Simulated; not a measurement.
# Li6Tb2Cs4, r2SCAN +U: a self-consistent calculation at fixed positions

Program: an electronic-structure code (development build), plane waves with its own PAW datasets. The cell is a known structure type with other elements put in, at an estimated volume. It was generated, and needn't be a real material.

## Input

Lengths are in Å, energies in eV and positions fractional. Keys for the starting density, mixing and convergence are left out.

```yaml
crystal:
  lattice:
    - [4.99601421, 0.0, 0.0]
    - [-4.99601522, 8.6533593, 0.0]
    - [0.0, 0.0, 7.90953536]
  atoms:
    - { symbol: Li, position: [0.3333, 0.33335, 0.647] }
    - { symbol: Li, position: [0.3333, 0.83335, 0.647] }
    - { symbol: Li, position: [0.6667, 0.16665, 0.353] }
    - { symbol: Li, position: [0.6667, 0.66665, 0.353] }
    - { symbol: Li, position: [0.0, 0.0, 0.5] }
    - { symbol: Li, position: [0.0, 0.5, 0.5] }
    - { symbol: Tb, position: [0.0, 0.0, 0.0], spin: 4.2 }
    - { symbol: Tb, position: [0.0, 0.5, 0.0], spin: -4.2 }
    - { symbol: Cs, position: [0.3333, 0.33335, 0.24492] }
    - { symbol: Cs, position: [0.3333, 0.83335, 0.24492] }
    - { symbol: Cs, position: [0.6667, 0.16665, 0.75508] }
    - { symbol: Cs, position: [0.6667, 0.66665, 0.75508] }
  symmetry: { detect: false, time_reversal: true }
kpoints:
  mp_grid: { grid: [4, 2, 3], shift: [0.0, 0.5, 0.5] }
magnetization:
  spin_polarized: true
scf:
  occupations: { method: gaussian, width: 0.0134 }
hamiltonian:
  pseudopotentials: { kind: paw }
  xc: r2scan
  hubbard:
    projectors: all-electron-ortho-atomic
    sites: [{ species: Tb, l: f, u_eff: 3.63 }]
basis:
  ecutwfc: 500
```

## Result

- Free energy: -43877.4887 eV per cell, -3656.4574 eV per atom (its zero depends on the PAW datasets)
- Energy extrapolated to zero smearing: -43877.4885 eV per cell
- Valence electrons: 92
- k-points at the start of the run: 12
- Spin: collinear
- Total spin moment of the cell: about 0.0 μB

Electrons near each atom are the smooth valence density's integral over a sphere (radii in Å: Li 1.40, Tb 1.40, Cs 1.40). The spheres may overlap, only waves up to 11 Å⁻¹ are summed, and the values aren't ionic charges. The spin moments are the program's own, from other spheres that don't overlap.

| Atom | Electrons | Spin moment, μB |
|---|---|---|
| Li 1 | 2.53 | -0.01 |
| Li 2 | 2.53 | 0.01 |
| Li 3 | 2.53 | 0.01 |
| Li 4 | 2.53 | -0.01 |
| Li 5 | 2.58 | -0.10 |
| Li 6 | 2.58 | 0.10 |
| Tb 7 | 16.73 | 7.15 |
| Tb 8 | 16.73 | -7.15 |
| Cs 9 | 6.75 | -0.02 |
| Cs 10 | 6.75 | 0.02 |
| Cs 11 | 6.75 | 0.02 |
| Cs 12 | 6.75 | -0.02 |

Long-wave Fourier components of the smooth valence density, as its integral over the cell times exp(-iG·r), in electrons:

| h k l | d, Å | Re | Im |
|---|---|---|---|
| 0 0 1 | 7.910 | 23.6 | 0.00 |
| 0 2 0 | 4.327 | 18.7 | 0.00 |
| 1 -2 0 | 4.327 | 18.8 | 0.00 |
| 1 0 0 | 4.327 | 18.8 | 0.00 |
| 0 0 2 | 3.955 | 11.4 | 0.00 |
| 0 2 1 | 3.796 | 33.8 | 0.00 |
| 0 2 -1 | 3.796 | 15.4 | 0.00 |
| 1 -2 1 | 3.796 | 33.9 | 0.00 |
| 1 -2 -1 | 3.796 | 15.5 | 0.00 |
| 1 0 1 | 3.796 | 15.5 | 0.00 |
| 1 0 -1 | 3.796 | 33.9 | 0.00 |
| 0 2 2 | 2.919 | 38.4 | 0.00 |
| 0 2 -2 | 2.919 | 25.9 | 0.00 |
| 1 -2 2 | 2.919 | 38.6 | 0.00 |

This state isn't known to be the ground state. An open f shell has many self-consistent states, and a run often ends in a higher one.
